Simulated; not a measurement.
# H2Hf4O5, PBE with spin-orbit coupling: a self-consistent calculation at fixed positions

Program: an electronic-structure code (development build), plane waves with its own PAW datasets. The cell is a known structure type with other elements put in, then strained and with its atoms displaced. It was generated, and needn't be a real material.

## Input

Lengths are in Å, energies in eV and positions fractional. Keys for the starting density, mixing and convergence are left out.

```yaml
crystal:
  lattice:
    - [3.310329, 0.015076, 0.028773]
    - [-1.642109, 2.80692, -0.036268]
    - [0.116698, -0.102475, 12.817373]
  atoms:
    - { symbol: H, position: [0.336771, 0.673765, 0.467575] }
    - { symbol: H, position: [0.637679, 0.306907, 0.530067] }
    - { symbol: Hf, position: [0.985746, 0.995008, 0.692018] }
    - { symbol: Hf, position: [0.008175, 0.997403, 0.303208] }
    - { symbol: Hf, position: [0.651378, 0.32016, 0.904954] }
    - { symbol: Hf, position: [0.326587, 0.672494, 0.10699] }
    - { symbol: O, position: [0.690241, 0.339628, 0.198165] }
    - { symbol: O, position: [0.322027, 0.681432, 0.807474] }
    - { symbol: O, position: [0.351316, 0.692032, 0.390171] }
    - { symbol: O, position: [0.647076, 0.315325, 0.613438] }
    - { symbol: O, position: [0.988859, 0.009925, 0.002179] }
kpoints:
  mp_grid: { grid: [6, 6, 2], shift: [0.0, 0.5, 0.5] }
magnetization:
  noncollinear: true
  spin_orbit: true
scf:
  occupations: { method: fermi_dirac }
hamiltonian:
  pseudopotentials: { kind: paw_fr }
  xc: pbe
basis:
  ecutwfc: 420
```

## Result

- Free energy: -65833.8071 eV per cell, -5984.8916 eV per atom (its zero depends on the PAW datasets)
- Energy extrapolated to zero smearing: -65833.7380 eV per cell
- Valence electrons: 136
- k-points at the start of the run: 36
- Spin: spinor wavefunctions, with every site's spin moment under 0.01 μB

Electrons near each atom are the smooth valence density's integral over a sphere (radii in Å: H 0.66, Hf 1.40, O 0.95). The spheres may overlap, only waves up to 11 Å⁻¹ are summed, and the values aren't ionic charges.

| Atom | Electrons |
|---|---|
| H 1 | 0.99 |
| H 2 | 0.84 |
| Hf 3 | 24.25 |
| Hf 4 | 24.27 |
| Hf 5 | 24.26 |
| Hf 6 | 24.31 |
| O 7 | 5.77 |
| O 8 | 5.71 |
| O 9 | 5.90 |
| O 10 | 5.88 |
| O 11 | 5.75 |

Long-wave Fourier components of the smooth valence density, as its integral over the cell times exp(-iG·r), in electrons:

| h k l | d, Å | Re | Im |
|---|---|---|---|
| 0 0 1 | 12.815 | 22.4 | -1.86 |
| 0 0 2 | 6.407 | -21.6 | -1.98 |
| 0 0 3 | 4.272 | 22.9 | 3.20 |
| 0 0 4 | 3.204 | -24.7 | 4.93 |
| 1 0 0 | 2.865 | 11.1 | -0.27 |
| 1 -1 0 | 2.841 | 9.84 | -0.67 |
| 0 1 0 | 2.814 | 15.0 | 0.54 |
| 1 0 1 | 2.800 | -34.2 | -1.54 |
| 1 0 -1 | 2.791 | -1.53 | 0.97 |
| 1 -1 1 | 2.788 | -5.82 | 0.44 |
| 1 -1 -1 | 2.760 | -32.2 | -1.58 |
| 0 1 -1 | 2.758 | -32.9 | -2.28 |
| 0 1 1 | 2.740 | -1.87 | -0.38 |
| 1 0 2 | 2.623 | -36.9 | -1.41 |

This state isn't known to be the ground state.
